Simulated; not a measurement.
# In3Si3Te9, r2SCAN: a self-consistent calculation at fixed positions

Program: an electronic-structure code (development build), plane waves with its own PAW datasets. The cell is a slab in vacuum. It was generated, and needn't be a real material.

## Input

Lengths are in Å, energies in eV and positions fractional. Keys for the starting density, mixing and convergence are left out.

```yaml
crystal:
  lattice:
    - [6.977652, 0.0, 0.0]
    - [3.398608, 6.299236, 0.0]
    - [0.0, 0.0, 31.010592]
  atoms:
    - { symbol: In, position: [0.303245, 0.379652, 0.157917] }
    - { symbol: In, position: [0.384121, 0.41924, 0.385139] }
    - { symbol: In, position: [0.36004, 0.495636, 0.623763] }
    - { symbol: Si, position: [0.965738, 0.056107, 0.115091] }
    - { symbol: Si, position: [0.009137, 0.06641, 0.351491] }
    - { symbol: Si, position: [0.065642, 0.133927, 0.567525] }
    - { symbol: Te, position: [0.982065, 0.70158, 0.097427] }
    - { symbol: Te, position: [0.031799, 0.684543, 0.319733] }
    - { symbol: Te, position: [0.025183, 0.768614, 0.558928] }
    - { symbol: Te, position: [0.389058, 0.989697, 0.090043] }
    - { symbol: Te, position: [0.36435, 0.096274, 0.315288] }
    - { symbol: Te, position: [0.434963, 0.116754, 0.558398] }
    - { symbol: Te, position: [0.674689, 0.361003, 0.081297] }
    - { symbol: Te, position: [0.647793, 0.343857, 0.319071] }
    - { symbol: Te, position: [0.748997, 0.464717, 0.553728] }
kpoints:
  mp_grid: { grid: [3, 3, 1], shift: [0.5, 0.5, 0.0] }
magnetization:
  spin_polarized: false
scf:
  occupations: { method: cold, width: 0.0843 }
  lower_state_search: "off"
hamiltonian:
  pseudopotentials: { kind: paw }
  xc: r2scan
basis:
  ecutwfc: 500
```

## Result

- Free energy: -81699.0430 eV per cell, -5446.6029 eV per atom (its zero depends on the PAW datasets)
- Energy extrapolated to zero smearing: -81699.0388 eV per cell
- Valence electrons: 195
- k-points at the start of the run: 5
- Spin: not polarised

Electrons near each atom are the smooth valence density's integral over a sphere (radii in Å: In 1.40, Si 1.40, Te 1.40). The spheres may overlap, only waves up to 11 Å⁻¹ are summed, and the values aren't ionic charges.

| Atom | Electrons |
|---|---|
| In 1 | 11.25 |
| In 2 | 11.39 |
| In 3 | 11.27 |
| Si 4 | 3.08 |
| Si 5 | 2.87 |
| Si 6 | 3.12 |
| Te 7 | 14.03 |
| Te 8 | 13.94 |
| Te 9 | 13.97 |
| Te 10 | 13.90 |
| Te 11 | 13.94 |
| Te 12 | 14.02 |
| Te 13 | 14.06 |
| Te 14 | 14.11 |
| Te 15 | 14.09 |

Long-wave Fourier components of the smooth valence density, as the integral over the cell of the density times exp(-iG·r), in electrons:

| h k l | d, Å | Re | Im |
|---|---|---|---|
| 0 0 1 | 31.011 | -38.9 | -66.6 |
| 0 0 2 | 15.505 | 23.3 | -52.2 |
| 0 0 3 | 10.337 | 20.2 | 4.09 |
| 0 0 4 | 7.753 | -64.2 | -114 |
| 0 1 0 | 6.299 | -24.3 | -19.3 |
| 0 0 5 | 6.202 | -44.6 | 64.3 |
| 0 1 1 | 6.173 | -1.47 | 8.45 |
| 0 1 -1 | 6.173 | 27.0 | 2.64 |
| 1 0 0 | 6.141 | -16.9 | -18.0 |
| 1 1 0 | 6.067 | 1.10 | 39.9 |
| 1 0 1 | 6.024 | -3.97 | 12.0 |
| 1 0 -1 | 6.024 | 13.2 | 1.42 |
| 1 1 1 | 5.954 | 12.4 | -9.64 |
| 1 1 -1 | 5.954 | -22.2 | -19.4 |

This state isn't known to be the ground state.
